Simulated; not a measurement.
# SiO4, PBEsol: a self-consistent calculation at fixed positions

Program: an electronic-structure code (development build), plane waves with its own PAW datasets. The system is an isolated atom, molecule or cluster in a periodic box.

## Input

Lengths are in Å, energies in eV and positions fractional. Keys for the starting density, mixing and convergence are left out.

```yaml
crystal:
  lattice:
    - [10.368578, 0.0, 0.0]
    - [0.0, 10.227366, 0.0]
    - [0.0, 0.0, 10.105014]
  atoms:
    - { symbol: Si, position: [0.505304567, 0.467569659, 0.539543488] }
    - { symbol: O, position: [0.383106541, 0.43903606, 0.606901077] }
    - { symbol: O, position: [0.616893459, 0.388396187, 0.594850891] }
    - { symbol: O, position: [0.534811633, 0.611603813, 0.551554468] }
    - { symbol: O, position: [0.492462148, 0.431792499, 0.393098923] }
kpoints:
  mp_grid: { grid: [1, 1, 1], shift: [0.0, 0.0, 0.0] }
magnetization:
  spin_polarized: false
scf:
  occupations: { method: fermi_dirac }
  lower_state_search: "off"
hamiltonian:
  pseudopotentials: { kind: paw }
  xc: pbesol
basis:
  ecutwfc: 420
```

## Result

- Free energy: -2853.8652 eV per cell, -570.7730 eV per atom (its zero depends on the PAW datasets)
- Energy extrapolated to zero smearing: -2853.6741 eV per cell
- Valence electrons: 28
- k-points at the start of the run: 1
- Spin: not polarised

Electrons near each atom are the smooth valence density's integral over a sphere (radii in Å: Si 1.40, O 0.95). The spheres may overlap, only waves up to 11 Å⁻¹ are summed, and the values aren't ionic charges.

| Atom | Electrons |
|---|---|
| Si 1 | 9.70 |
| O 2 | 5.60 |
| O 3 | 5.54 |
| O 4 | 5.55 |
| O 5 | 5.52 |

Long-wave Fourier components of the smooth valence density, as its integral over the cell times exp(-iG·r), in electrons:

| h k l | d, Å | Re | Im |
|---|---|---|---|
| 1 0 0 | 10.369 | -23.7 | 1.11 |
| 0 1 0 | 10.227 | -23.0 | -5.33 |
| 0 0 1 | 10.105 | -22.8 | 6.01 |
| 1 1 0 | 7.281 | 19.6 | 3.53 |
| 1 -1 0 | 7.281 | 19.3 | -3.81 |
| 1 0 1 | 7.237 | 19.1 | -5.18 |
| 1 0 -1 | 7.237 | 19.8 | 2.70 |
| 0 1 1 | 7.188 | 19.6 | -0.97 |
| 0 1 -1 | 7.188 | 17.8 | 8.26 |
| 1 1 1 | 5.907 | -16.1 | 1.27 |
| 1 1 -1 | 5.907 | -15.9 | -5.20 |
| 1 -1 1 | 5.907 | -15.9 | 5.39 |
| 1 -1 -1 | 5.907 | -15.7 | 0.16 |
| 2 0 0 | 5.184 | 13.7 | -1.94 |

This state isn't known to be the ground state.
